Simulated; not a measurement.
# N4Sb2Yb4, PBE: a self-consistent calculation at fixed positions

Program: an electronic-structure code (development build), plane waves with its own PAW datasets. The cell is a known structure type with other elements put in, at an estimated volume. It was generated, and needn't be a real material.

## Input

Lengths are in Å, energies in eV and positions fractional. Keys for the starting density, mixing and convergence are left out.

```yaml
crystal:
  lattice:
    - [0.0, 7.60023, 0.0]
    - [3.800115, 0.0, 0.0]
    - [1.900057, 1.900057, -6.367937]
  atoms:
    - { symbol: "N", position: [0.125, 0.75, 0.5] }
    - { symbol: "N", position: [0.625, 0.75, 0.5] }
    - { symbol: "N", position: [0.375, 0.25, 0.5] }
    - { symbol: "N", position: [0.875, 0.25, 0.5] }
    - { symbol: Sb, position: [0.0, 0.0, 0.0] }
    - { symbol: Sb, position: [0.5, 0.0, 0.0] }
    - { symbol: Yb, position: [0.172, 0.344, 0.312], spin: 1.0 }
    - { symbol: Yb, position: [0.672, 0.344, 0.312], spin: 1.0 }
    - { symbol: Yb, position: [0.328, 0.656, 0.688], spin: 1.0 }
    - { symbol: Yb, position: [0.828, 0.656, 0.688], spin: 1.0 }
kpoints:
  mp_grid: { grid: [3, 5, 3], shift: [0.0, 0.5, 0.5] }
magnetization:
  spin_polarized: true
scf:
  occupations: { method: fermi_dirac }
hamiltonian:
  pseudopotentials: { kind: paw }
  xc: pbe
basis:
  ecutwfc: 420
```

## Result

- Free energy: -69689.2115 eV per cell, -6968.9212 eV per atom (its zero depends on the PAW datasets)
- Energy extrapolated to zero smearing: -69688.9612 eV per cell
- Valence electrons: 146
- k-points at the start of the run: 23
- Spin: collinear, with every site's spin moment under 0.01 μB

Electrons near each atom are the smooth valence density's integral over a sphere (radii in Å: N 1.02, Sb 1.40, Yb 1.40). The spheres may overlap, only waves up to 11 Å⁻¹ are summed, and the values aren't ionic charges.

| Atom | Electrons |
|---|---|
| N 1 | 4.74 |
| N 2 | 4.74 |
| N 3 | 4.74 |
| N 4 | 4.74 |
| Sb 5 | 13.03 |
| Sb 6 | 13.03 |
| Yb 7 | 22.28 |
| Yb 8 | 22.28 |
| Yb 9 | 22.28 |
| Yb 10 | 22.28 |

Long-wave Fourier components of the smooth valence density, as its integral over the cell times exp(-iG·r), in electrons:

| h k l | d, Å | Re | Im |
|---|---|---|---|
| 0 0 1 | 6.368 | -25.5 | 0.00 |
| 2 0 0 | 3.642 | -19.9 | 0.00 |
| 0 1 0 | 3.642 | -19.9 | 0.00 |
| 0 1 1 | 3.642 | -19.9 | 0.00 |
| 2 0 1 | 3.642 | -19.9 | 0.00 |
| 0 0 2 | 3.184 | -15.4 | 0.00 |
| 2 0 -1 | 2.831 | 78.7 | 0.00 |
| 0 1 2 | 2.831 | 78.8 | 0.00 |
| 0 1 -1 | 2.831 | 78.8 | 0.00 |
| 2 0 2 | 2.831 | 78.7 | 0.00 |
| 2 1 1 | 2.687 | 64.5 | 0.00 |
| 2 -1 0 | 2.687 | 64.5 | 0.00 |
| 2 1 0 | 2.476 | 4.28 | 0.00 |
| 2 -1 -1 | 2.476 | 4.28 | 0.00 |

This state isn't known to be the ground state.
